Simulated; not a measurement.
# Fe2C2O6, r2SCAN: a self-consistent calculation at fixed positions

Program: an electronic-structure code (development build), plane waves with its own PAW datasets. The cell matches entry 9016499 of the Crystallography Open Database, at 1.008 times its volume per atom.

## Input

Lengths are in Å, energies in eV and positions fractional. Keys for the starting density, mixing and convergence are left out.

```yaml
crystal:
  lattice:
    - [2.19190673, 1.26550026, 4.25145679]
    - [-2.19190673, 1.26550026, 4.25145679]
    - [0.0, -2.53100052, 4.25145679]
  atoms:
    - { symbol: Fe, position: [0.0, 0.0, 0.0] }
    - { symbol: Fe, position: [0.5, 0.5, 0.5] }
    - { symbol: C, position: [0.25, 0.25, 0.25] }
    - { symbol: C, position: [0.75, 0.75, 0.75] }
    - { symbol: O, position: [0.5392, 0.9608, 0.25] }
    - { symbol: O, position: [0.25, 0.5392, 0.9608] }
    - { symbol: O, position: [0.9608, 0.25, 0.5392] }
    - { symbol: O, position: [0.4608, 0.0392, 0.75] }
    - { symbol: O, position: [0.75, 0.4608, 0.0392] }
    - { symbol: O, position: [0.0392, 0.75, 0.4608] }
kpoints:
  mp_grid: { grid: [5, 5, 5], shift: [0.0, 0.0, 0.0] }
magnetization:
  spin_polarized: false
scf:
  occupations: { method: fermi_dirac }
  lower_state_search: "off"
hamiltonian:
  pseudopotentials: { kind: paw }
  xc: r2scan
basis:
  ecutwfc: 500
```

## Result

- Free energy: -12882.0772 eV per cell, -1288.2077 eV per atom (its zero depends on the PAW datasets)
- Energy extrapolated to zero smearing: -12882.0770 eV per cell
- Valence electrons: 76
- k-points at the start of the run: 19
- Spin: not polarised

Electrons near each atom are the smooth valence density's integral over a sphere (radii in Å: Fe 1.40, C 1.06, O 0.95). The spheres may overlap, only waves up to 11 Å⁻¹ are summed, and the values aren't ionic charges.

| Atom | Electrons |
|---|---|
| Fe 1 | 17.28 |
| Fe 2 | 17.28 |
| C 3 | 6.22 |
| C 4 | 6.22 |
| O 5 | 6.15 |
| O 6 | 6.15 |
| O 7 | 6.15 |
| O 8 | 6.15 |
| O 9 | 6.15 |
| O 10 | 6.15 |

Long-wave Fourier components of the smooth valence density, as its integral over the cell times exp(-iG·r), in electrons:

| h k l | d, Å | Re | Im |
|---|---|---|---|
| 0 1 1 | 3.262 | 14.7 | 0.00 |
| 1 0 1 | 3.262 | 14.7 | 0.00 |
| 1 1 0 | 3.262 | 14.7 | 0.00 |
| 1 1 2 | 2.442 | 27.1 | 0.00 |
| 1 2 1 | 2.442 | 27.1 | 0.00 |
| 2 1 1 | 2.442 | 27.1 | 0.00 |
| 0 1 -1 | 2.192 | 11.7 | 0.00 |
| 1 0 -1 | 2.192 | 11.7 | 0.00 |
| 1 -1 0 | 2.192 | 11.7 | 0.00 |
| 2 2 2 | 2.126 | -4.32 | 0.00 |
| 0 1 2 | 1.948 | -14.2 | 0.00 |
| 0 2 1 | 1.948 | 14.2 | 0.00 |
| 1 0 2 | 1.948 | 14.2 | 0.00 |
| 1 2 0 | 1.948 | -14.2 | 0.00 |

This state isn't known to be the ground state.
